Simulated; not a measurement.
# Te10Hf2, r2SCAN: a self-consistent calculation at fixed positions

Program: an electronic-structure code (development build), plane waves with its own PAW datasets. The cell is strained, with displaced atoms. It was generated, and needn't be a real material.

## Input

Lengths are in Å, energies in eV and positions fractional. Keys for the starting density, mixing and convergence are left out.

```yaml
crystal:
  lattice:
    - [4.107503, -0.074835, -0.036061]
    - [2.190191, -7.123635, -0.126882]
    - [0.12458, -0.206256, -13.136223]
  atoms:
    - { symbol: Te, position: [0.665385, 0.663751, 0.749036] }
    - { symbol: Te, position: [0.326835, 0.33234, 0.247082] }
    - { symbol: Te, position: [0.209131, 0.57987, 0.569153] }
    - { symbol: Te, position: [0.818316, 0.416875, 0.064451] }
    - { symbol: Te, position: [0.828832, 0.416776, 0.439375] }
    - { symbol: Te, position: [0.201204, 0.58953, 0.931901] }
    - { symbol: Hf, position: [0.308542, 0.366037, 0.753631] }
    - { symbol: Hf, position: [0.640722, 0.62213, 0.259815] }
    - { symbol: Te, position: [0.898777, 0.137608, 0.84428] }
    - { symbol: Te, position: [0.057402, 0.875687, 0.356378] }
    - { symbol: Te, position: [0.065522, 0.855516, 0.153995] }
    - { symbol: Te, position: [0.914622, 0.138851, 0.66405] }
kpoints:
  mp_grid: { grid: [5, 3, 2], shift: [0.0, 0.0, 0.0] }
magnetization:
  spin_polarized: false
scf:
  occupations: { method: fermi_dirac }
  lower_state_search: "off"
hamiltonian:
  pseudopotentials: { kind: paw }
  xc: r2scan
basis:
  ecutwfc: 500
```

## Result

- Free energy: -101418.3540 eV per cell, -8451.5295 eV per atom (its zero depends on the PAW datasets)
- Energy extrapolated to zero smearing: -101418.3360 eV per cell
- Valence electrons: 212
- k-points at the start of the run: 16
- Spin: not polarised

Electrons near each atom are the smooth valence density's integral over a sphere (radii in Å: Te 1.40, Hf 1.40). The spheres may overlap, only waves up to 11 Å⁻¹ are summed, and the values aren't ionic charges.

| Atom | Electrons |
|---|---|
| Te 1 | 14.15 |
| Te 2 | 14.15 |
| Te 3 | 14.09 |
| Te 4 | 14.06 |
| Te 5 | 14.12 |
| Te 6 | 14.09 |
| Hf 7 | 24.08 |
| Hf 8 | 23.97 |
| Te 9 | 14.43 |
| Te 10 | 14.16 |
| Te 11 | 14.18 |
| Te 12 | 14.41 |

Long-wave Fourier components of the smooth valence density, as the integral over the cell of the density times exp(-iG·r), in electrons:

| h k l | d, Å | Re | Im |
|---|---|---|---|
| 0 0 1 | 13.130 | -1.02 | 2.33 |
| 0 1 0 | 7.080 | -59.3 | -1.68 |
| 0 0 2 | 6.565 | -57.0 | 3.84 |
| 0 1 1 | 6.313 | 33.2 | -0.75 |
| 0 1 -1 | 6.154 | -32.5 | -1.67 |
| 0 1 2 | 4.889 | 0.38 | 3.77 |
| 0 1 -2 | 4.742 | 2.50 | 2.98 |
| 0 0 3 | 4.377 | 0.90 | -4.30 |
| 1 1 0 | 3.982 | 27.2 | 0.51 |
| 1 0 0 | 3.904 | 25.3 | -0.96 |
| 1 1 1 | 3.838 | -22.0 | -0.29 |
| 1 1 -1 | 3.784 | 22.9 | 5.63 |
| 0 1 3 | 3.775 | -22.7 | -1.10 |
| 1 0 1 | 3.750 | 13.3 | 2.18 |

This state isn't known to be the ground state.
